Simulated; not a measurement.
# CoI2, PBE: a self-consistent calculation at fixed positions

Program: an electronic-structure code (development build), plane waves with its own PAW datasets. The cell matches entry 9009100 of the Crystallography Open Database, at 1.044 times its volume per atom.

## Input

Lengths are in Å, energies in eV and positions fractional. Keys for the starting density, mixing and convergence are left out.

```yaml
crystal:
  lattice:
    - [2.008878, 3.479478, 0.0]
    - [-2.008878, 3.479478, 0.0]
    - [0.0, 0.0, 6.746989]
  atoms:
    - { symbol: Co, position: [0.0, 0.0, 0.0] }
    - { symbol: I, position: [0.33333, 0.33334, 0.25] }
    - { symbol: I, position: [0.66667, 0.66666, 0.75] }
kpoints:
  mp_grid: { grid: [5, 5, 3], shift: [0.0, 0.0, 0.5] }
magnetization:
  spin_polarized: false
scf:
  occupations: { method: fermi_dirac, width: 0.083 }
  lower_state_search: "off"
hamiltonian:
  pseudopotentials: { kind: paw }
  xc: pbe
basis:
  ecutwfc: 420
```

## Result

- Free energy: -20151.2774 eV per cell, -6717.0925 eV per atom (its zero depends on the PAW datasets)
- Energy extrapolated to zero smearing: -20151.2177 eV per cell
- Valence electrons: 51
- k-points at the start of the run: 12
- Spin: not polarised

Electrons near each atom are the smooth valence density's integral over a sphere (radii in Å: Co 1.39, I 1.40). The spheres may overlap, only waves up to 11 Å⁻¹ are summed, and the values aren't ionic charges.

| Atom | Electrons |
|---|---|
| Co 1 | 16.06 |
| I 2 | 14.99 |
| I 3 | 14.99 |

Long-wave Fourier components of the smooth valence density, as its integral over the cell times exp(-iG·r), in electrons:

| h k l | d, Å | Re | Im |
|---|---|---|---|
| 0 0 1 | 6.747 | 15.9 | 0.00 |
| 1 1 0 | 3.479 | 2.10 | 0.00 |
| 0 1 0 | 3.479 | 2.10 | 0.00 |
| 1 0 0 | 3.479 | 2.10 | 0.00 |
| 0 0 2 | 3.373 | -8.89 | 0.00 |
| 0 1 1 | 3.092 | -5.20 | 0.00 |
| 0 1 -1 | 3.092 | 30.6 | 0.00 |
| 1 0 1 | 3.092 | -5.20 | 0.00 |
| 1 0 -1 | 3.092 | 30.6 | 0.00 |
| 1 1 1 | 3.092 | 30.6 | 0.00 |
| 1 1 -1 | 3.092 | -5.20 | 0.00 |
| 0 1 2 | 2.422 | 19.2 | 0.00 |
| 0 1 -2 | 2.422 | 19.2 | 0.00 |
| 1 0 2 | 2.422 | 19.2 | 0.00 |

This state isn't known to be the ground state.
